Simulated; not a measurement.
# Au12Cd4, a composed functional: a self-consistent calculation at fixed positions

Program: an electronic-structure code (development build), plane waves with its own PAW datasets. The cell is a known structure type with other elements put in, then strained and with its atoms displaced. It was generated, and needn't be a real material.

## Input

Lengths are in Å, energies in eV and positions fractional. Keys for the starting density, mixing and convergence are left out.

```yaml
crystal:
  lattice:
    - [0.00325, 5.976679, 0.005852]
    - [8.934804, -2.983495, 0.000627]
    - [-0.002387, -0.005861, -5.988414]
  atoms:
    - { symbol: Au, position: [0.509643, 0.502604, 0.756505] }
    - { symbol: Au, position: [0.992071, 0.49811, 0.240519] }
    - { symbol: Au, position: [0.490083, 0.494436, 0.249891] }
    - { symbol: Au, position: [0.991877, 0.488598, 0.768161] }
    - { symbol: Cd, position: [0.348895, 0.719825, 0.007492] }
    - { symbol: Cd, position: [0.156018, 0.279523, 0.503375] }
    - { symbol: Cd, position: [0.626954, 0.268357, 0.98472] }
    - { symbol: Cd, position: [0.867975, 0.725874, 0.497135] }
    - { symbol: Au, position: [0.166024, 0.333378, 0.995766] }
    - { symbol: Au, position: [0.316811, 0.668662, 0.515835] }
    - { symbol: Au, position: [0.841134, 0.668455, 0.9963] }
    - { symbol: Au, position: [0.66015, 0.324262, 0.497304] }
    - { symbol: Au, position: [0.185748, 0.998203, 0.690398] }
    - { symbol: Au, position: [0.288766, 0.999886, 0.191243] }
    - { symbol: Au, position: [0.819463, 0.004723, 0.308601] }
    - { symbol: Au, position: [0.693609, 0.002765, 0.81964] }
kpoints:
  mp_grid: { grid: [3, 2, 3], shift: [0.5, 0.5, 0.5] }
magnetization:
  spin_polarized: false
scf:
  occupations: { method: fermi_dirac }
  lower_state_search: "off"
hamiltonian:
  pseudopotentials: { kind: paw }
  xc:
    exchange: { pbe: { weight: 1.0, kappa: 1.094, mu: 0.1476 } }
    correlation: lyp
basis:
  ecutwfc: 420
```

## Result

- Free energy: -189025.6343 eV per cell, -11814.1021 eV per atom (its zero depends on the PAW datasets)
- Energy extrapolated to zero smearing: -189025.5329 eV per cell
- Valence electrons: 308
- k-points at the start of the run: 9
- Spin: not polarised

Electrons near each atom are the smooth valence density's integral over a sphere (radii in Å: Au 1.40, Cd 1.40). The spheres may overlap, only waves up to 11 Å⁻¹ are summed, and the values aren't ionic charges.

| Atom | Electrons |
|---|---|
| Au 1 | 18.14 |
| Au 2 | 18.15 |
| Au 3 | 18.10 |
| Au 4 | 18.22 |
| Cd 5 | 18.72 |
| Cd 6 | 18.74 |
| Cd 7 | 18.75 |
| Cd 8 | 18.71 |
| Au 9 | 18.13 |
| Au 10 | 17.96 |
| Au 11 | 18.07 |
| Au 12 | 17.98 |
| Au 13 | 17.65 |
| Au 14 | 17.64 |
| Au 15 | 17.64 |
| Au 16 | 17.64 |

Long-wave Fourier components of the smooth valence density, as its integral over the cell times exp(-iG·r), in electrons:

| h k l | d, Å | Re | Im |
|---|---|---|---|
| 0 1 0 | 8.936 | -46.4 | -2.83 |
| 0 0 1 | 5.988 | 4.52 | 2.55 |
| 1 0 0 | 5.670 | 4.58 | -3.98 |
| 1 -1 0 | 5.666 | 0.78 | -4.74 |
| 0 1 -1 | 4.977 | -4.01 | 1.54 |
| 0 1 1 | 4.973 | -1.44 | -1.31 |
| 0 2 0 | 4.468 | 26.2 | 0.17 |
| 1 1 0 | 4.222 | 3.28 | 6.20 |
| 1 -2 0 | 4.217 | 1.53 | 1.22 |
| 1 0 -1 | 4.122 | -14.6 | 3.98 |
| 1 -1 -1 | 4.119 | -21.2 | 4.27 |
| 1 0 1 | 4.113 | -19.0 | -1.00 |
| 1 -1 1 | 4.113 | -22.0 | -0.59 |
| 0 2 -1 | 3.583 | 5.08 | 0.15 |

This state isn't known to be the ground state.
